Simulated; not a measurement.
# Mn2Sn2Ir2, PBE: a self-consistent calculation at fixed positions

Program: an electronic-structure code (development build), plane waves with its own PAW datasets. The cell is disordered. It was generated, and needn't be a real material.

## Input

Lengths are in Å, energies in eV and positions fractional. Keys for the starting density, mixing and convergence are left out.

```yaml
crystal:
  lattice:
    - [4.676553, -0.072861, 0.407469]
    - [-0.669122, 4.812318, -0.013461]
    - [-0.388411, 0.341115, 5.826462]
  atoms:
    - { symbol: Mn, position: [0.140016, 0.860038, 0.457618] }
    - { symbol: Mn, position: [0.276682, 0.400019, 0.246007] }
    - { symbol: Sn, position: [0.736124, 0.2143, 0.471041] }
    - { symbol: Sn, position: [0.925535, 0.666589, 0.959101] }
    - { symbol: Ir, position: [0.401943, 0.499336, 0.745442] }
    - { symbol: Ir, position: [0.509092, 0.010897, 0.995471] }
kpoints:
  mp_grid: { grid: [4, 4, 3], shift: [0.5, 0.5, 0.5] }
magnetization:
  spin_polarized: false
scf:
  occupations: { method: cold, width: 0.1804 }
  lower_state_search: "off"
hamiltonian:
  pseudopotentials: { kind: paw }
  xc: pbe
basis:
  ecutwfc: 420
```

## Result

- Free energy: -43710.9972 eV per cell, -7285.1662 eV per atom (its zero depends on the PAW datasets)
- Energy extrapolated to zero smearing: -43710.9951 eV per cell
- Valence electrons: 92
- k-points at the start of the run: 24
- Spin: not polarised

Electrons near each atom are the smooth valence density's integral over a sphere (radii in Å: Mn 1.40, Sn 1.40, Ir 1.40). The spheres may overlap, only waves up to 11 Å⁻¹ are summed, and the values aren't ionic charges.

| Atom | Electrons |
|---|---|
| Mn 1 | 14.03 |
| Mn 2 | 14.17 |
| Sn 3 | 12.16 |
| Sn 4 | 12.18 |
| Ir 5 | 15.69 |
| Ir 6 | 15.61 |

Long-wave Fourier components of the smooth valence density, as the integral over the cell of the density times exp(-iG·r), in electrons:

| h k l | d, Å | Re | Im |
|---|---|---|---|
| 0 0 1 | 5.835 | 1.40 | -1.08 |
| 0 1 0 | 4.790 | -5.24 | 0.12 |
| 1 0 0 | 4.638 | -9.76 | -13.6 |
| 0 1 1 | 3.832 | -10.2 | 1.85 |
| 1 0 1 | 3.684 | -16.0 | -3.63 |
| 1 -1 0 | 3.623 | -5.84 | -4.64 |
| 0 1 -1 | 3.585 | 6.11 | 12.7 |
| 1 0 -1 | 3.579 | -3.13 | 11.5 |
| 1 -1 -1 | 3.118 | -1.83 | -1.80 |
| 1 1 0 | 3.101 | 4.97 | 23.8 |
| 1 -1 1 | 3.040 | 0.43 | 3.12 |
| 0 0 2 | 2.917 | 12.9 | 11.5 |
| 1 1 1 | 2.814 | -29.6 | 9.15 |
| 1 1 -1 | 2.669 | -33.8 | -2.95 |

This state isn't known to be the ground state. Spin polarisation was switched off, and a magnetic state may lie much lower.
